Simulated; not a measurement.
# LiRb2As6Ga, PBE with spin-orbit coupling: a self-consistent calculation at fixed positions

Program: an electronic-structure code (development build), plane waves with its own PAW datasets. The cell is a known structure type with other elements put in, at an estimated volume. It was generated, and needn't be a real material.

## Input

Lengths are in Å, energies in eV and positions fractional. Keys for the starting density, mixing and convergence are left out.

```yaml
crystal:
  lattice:
    - [3.445562, 5.967885, 0.0]
    - [-3.445562, 5.967885, 0.0]
    - [0.0, 0.0, 5.608618]
  atoms:
    - { symbol: Li, position: [0.0, 0.0, 0.5] }
    - { symbol: Rb, position: [0.3333, 0.3333, 0.2699] }
    - { symbol: Rb, position: [0.6666, 0.6667, 0.7301] }
    - { symbol: As, position: [0.1388, 0.1392, 0.7618] }
    - { symbol: As, position: [0.722, 0.1388, 0.7618] }
    - { symbol: As, position: [0.1392, 0.722, 0.7618] }
    - { symbol: As, position: [0.278, 0.8608, 0.2382] }
    - { symbol: As, position: [0.8608, 0.8612, 0.2382] }
    - { symbol: As, position: [0.8612, 0.278, 0.2382] }
    - { symbol: Ga, position: [0.0, 0.0, 0.0] }
kpoints:
  mp_grid: { grid: [3, 3, 3], shift: [0.0, 0.0, 0.0] }
magnetization:
  noncollinear: true
  spin_orbit: true
scf:
  occupations: { method: cold, width: 0.1658 }
hamiltonian:
  pseudopotentials: { kind: paw_fr }
  xc: pbe
basis:
  ecutwfc: 420
```

## Result

- Free energy: -39652.3991 eV per cell, -3965.2399 eV per atom (its zero depends on the PAW datasets)
- Energy extrapolated to zero smearing: -39652.3854 eV per cell
- Valence electrons: 124
- k-points at the start of the run: 10
- Spin: spinor wavefunctions, with every site's spin moment under 0.01 μB

Electrons near each atom are the smooth valence density's integral over a sphere (radii in Å: Li 1.40, Rb 1.40, As 1.40, Ga 1.40). The spheres may overlap, only waves up to 11 Å⁻¹ are summed, and the values aren't ionic charges.

| Atom | Electrons |
|---|---|
| Li 1 | 4.50 |
| Rb 2 | 7.49 |
| Rb 3 | 7.49 |
| As 4 | 14.14 |
| As 5 | 14.14 |
| As 6 | 14.14 |
| As 7 | 14.14 |
| As 8 | 14.14 |
| As 9 | 14.14 |
| Ga 10 | 14.20 |

Long-wave Fourier components of the smooth valence density, as its integral over the cell times exp(-iG·r), in electrons:

| h k l | d, Å | Re | Im |
|---|---|---|---|
| 0 1 0 | 5.968 | 36.7 | 0.00 |
| 1 1 0 | 5.968 | 36.7 | 0.00 |
| 1 0 0 | 5.968 | 36.7 | 0.00 |
| 0 0 1 | 5.609 | 13.1 | 0.00 |
| 0 1 1 | 4.087 | 13.9 | 0.00 |
| 0 1 -1 | 4.087 | 7.58 | 0.00 |
| 1 0 1 | 4.087 | 13.9 | 0.00 |
| 1 0 -1 | 4.087 | 7.58 | 0.00 |
| 1 1 1 | 4.087 | 7.58 | 0.00 |
| 1 1 -1 | 4.087 | 13.9 | 0.00 |
| 1 2 0 | 3.446 | 5.48 | 0.10 |
| 1 -1 0 | 3.446 | 5.48 | 0.10 |
| 2 1 0 | 3.446 | 5.48 | -0.10 |
| 0 2 0 | 2.984 | -18.8 | 0.00 |

This state isn't known to be the ground state.
